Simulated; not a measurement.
# Ba4Ca2Be4, a composed functional: a self-consistent calculation at fixed positions

Program: an electronic-structure code (development build), plane waves with its own PAW datasets. The cell is a known structure type with other elements put in, at an estimated volume. It was generated, and needn't be a real material.

## Input

Lengths are in Å, energies in eV and positions fractional. Keys for the starting density, mixing and convergence are left out.

```yaml
crystal:
  lattice:
    - [4.628007, 0.0, 0.0]
    - [0.0, 4.628007, 0.0]
    - [0.0, 0.0, 11.420356]
  atoms:
    - { symbol: Ba, position: [0.25, 0.25, 0.368] }
    - { symbol: Ba, position: [0.75, 0.75, 0.632] }
    - { symbol: Ca, position: [0.25, 0.25, 0.749] }
    - { symbol: Ca, position: [0.75, 0.75, 0.251] }
    - { symbol: Be, position: [0.25, 0.25, 0.108] }
    - { symbol: Be, position: [0.75, 0.75, 0.892] }
    - { symbol: Ba, position: [0.75, 0.25, 0.0] }
    - { symbol: Ba, position: [0.25, 0.75, 0.0] }
    - { symbol: Be, position: [0.75, 0.25, 0.5] }
    - { symbol: Be, position: [0.25, 0.75, 0.5] }
kpoints:
  mp_grid: { grid: [3, 3, 1], shift: [0, 0, 0] }
magnetization:
  spin_polarized: false
scf:
  occupations: { method: gaussian, width: 0.013 }
hamiltonian:
  pseudopotentials: { kind: paw }
  xc:
    exchange: pbe
    correlation: pbe
    exx: { coeff: 0.311, omega: 0.275 }
basis:
  ecutwfc: 420
```

## Result

The hybrid ran on the mesh above. Its free energy and density were then corrected to a 4×4×2 mesh, by adding the change that a PBE run showed between the two meshes.

- Free energy: -27816.8427 eV per cell, -2781.6843 eV per atom (its zero depends on the PAW datasets)
- Valence electrons: 68
- k-points at the start of the run: 3
- Spin: not polarised

Electrons near each atom are the smooth valence density's integral over a sphere (radii in Å: Ba 1.40, Ca 1.40, Be 1.31). The spheres may overlap, only waves up to 11 Å⁻¹ are summed, and the values aren't ionic charges.

| Atom | Electrons |
|---|---|
| Ba 1 | 7.56 |
| Ba 2 | 7.56 |
| Ca 3 | 8.35 |
| Ca 4 | 8.35 |
| Be 5 | 1.91 |
| Be 6 | 1.91 |
| Ba 7 | 7.70 |
| Ba 8 | 7.70 |
| Be 9 | 1.61 |
| Be 10 | 1.61 |

Long-wave Fourier components of the smooth valence density, as its integral over the cell times exp(-iG·r), in electrons:

| h k l | d, Å | Re | Im |
|---|---|---|---|
| 0 0 1 | 11.420 | 5.03 | 0.00 |
| 0 0 2 | 5.710 | 0.56 | 0.00 |
| 0 1 1 | 4.289 | 4.31 | 0.00 |
| 0 1 -1 | 4.289 | -4.31 | 0.00 |
| 1 0 1 | 4.289 | 4.31 | 0.00 |
| 1 0 -1 | 4.289 | -4.31 | 0.00 |
| 0 0 3 | 3.807 | 15.0 | 0.00 |
| 0 1 2 | 3.595 | 7.09 | 0.00 |
| 0 1 -2 | 3.595 | -7.09 | 0.00 |
| 1 0 2 | 3.595 | 7.09 | 0.00 |
| 1 0 -2 | 3.595 | -7.09 | 0.00 |
| 1 1 0 | 3.272 | -12.0 | 0.00 |
| 1 -1 0 | 3.272 | 12.0 | 0.00 |
| 1 1 1 | 3.146 | 10.2 | 0.00 |

This state isn't known to be the ground state.
